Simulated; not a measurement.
# Cs4Si2P4, PBE: a self-consistent calculation at fixed positions

Program: an electronic-structure code (development build), plane waves with its own PAW datasets. The cell is a slab in vacuum. It was generated, and needn't be a real material.

## Input

Lengths are in Å, energies in eV and positions fractional. Keys for the starting density, mixing and convergence are left out.

```yaml
crystal:
  lattice:
    - [6.232166, 0.0, 0.0]
    - [-2.781997, -8.038963, 0.0]
    - [0.0, 0.0, 21.91451207]
  atoms:
    - { symbol: Cs, position: [0.324785, 0.640487, 0.39699831] }
    - { symbol: Cs, position: [0.638137, 0.226101, 0.38787083] }
    - { symbol: Cs, position: [0.673548, 0.352858, 0.60274139] }
    - { symbol: Cs, position: [0.108344, 0.113607, 0.48499482] }
    - { symbol: Si, position: [0.641757, 0.73962, 0.53846821] }
    - { symbol: Si, position: [0.132104, 0.753141, 0.53988165] }
    - { symbol: P, position: [0.903045, 0.817203, 0.61212917] }
    - { symbol: P, position: [0.842319, 0.651078, 0.4685819] }
    - { symbol: P, position: [0.480968, 0.953096, 0.51646355] }
    - { symbol: P, position: [0.297244, 0.522496, 0.56074029] }
kpoints:
  mp_grid: { grid: [3, 3, 1], shift: [0.5, 0.0, 0.0] }
magnetization:
  spin_polarized: false
scf:
  occupations: { method: cold, width: 0.0748 }
  lower_state_search: "off"
hamiltonian:
  pseudopotentials: { kind: paw }
  xc: pbe
efield:
  axis: 3
  dipole_correction: true
basis:
  ecutwfc: 420
```

## Result

- Free energy: -26979.6142 eV per cell, -2697.9614 eV per atom (its zero depends on the PAW datasets)
- Energy extrapolated to zero smearing: -26979.6111 eV per cell
- Valence electrons: 64
- k-points at the start of the run: 5
- Spin: not polarised

Electrons near each atom are the smooth valence density's integral over a sphere (radii in Å: Cs 1.40, Si 1.40, P 1.39). The spheres may overlap, only waves up to 11 Å⁻¹ are summed, and the values aren't ionic charges.

| Atom | Electrons |
|---|---|
| Cs 1 | 6.69 |
| Cs 2 | 6.68 |
| Cs 3 | 6.69 |
| Cs 4 | 6.71 |
| Si 5 | 3.59 |
| Si 6 | 3.42 |
| P 7 | 4.48 |
| P 8 | 4.56 |
| P 9 | 4.51 |
| P 10 | 4.36 |

Long-wave Fourier components of the smooth valence density, as its integral over the cell times exp(-iG·r), in electrons:

| h k l | d, Å | Re | Im |
|---|---|---|---|
| 0 0 1 | 21.915 | -55.1 | 0.12 |
| 0 0 2 | 10.957 | 33.5 | -1.07 |
| 0 1 0 | 8.039 | -3.59 | 4.13 |
| 0 1 1 | 7.547 | 0.02 | -5.02 |
| 0 1 -1 | 7.547 | 4.13 | -3.89 |
| 0 0 3 | 7.305 | -10.3 | 2.61 |
| 0 1 2 | 6.482 | 4.67 | 6.23 |
| 0 1 -2 | 6.482 | -1.27 | 3.85 |
| 1 0 0 | 5.889 | -4.50 | 2.22 |
| 1 -1 0 | 5.727 | -2.44 | -4.47 |
| 1 0 1 | 5.688 | -0.25 | 2.23 |
| 1 0 -1 | 5.688 | 6.40 | -3.77 |
| 1 -1 1 | 5.541 | 4.83 | 7.83 |
| 1 -1 -1 | 5.541 | -2.77 | -1.07 |

This state isn't known to be the ground state.
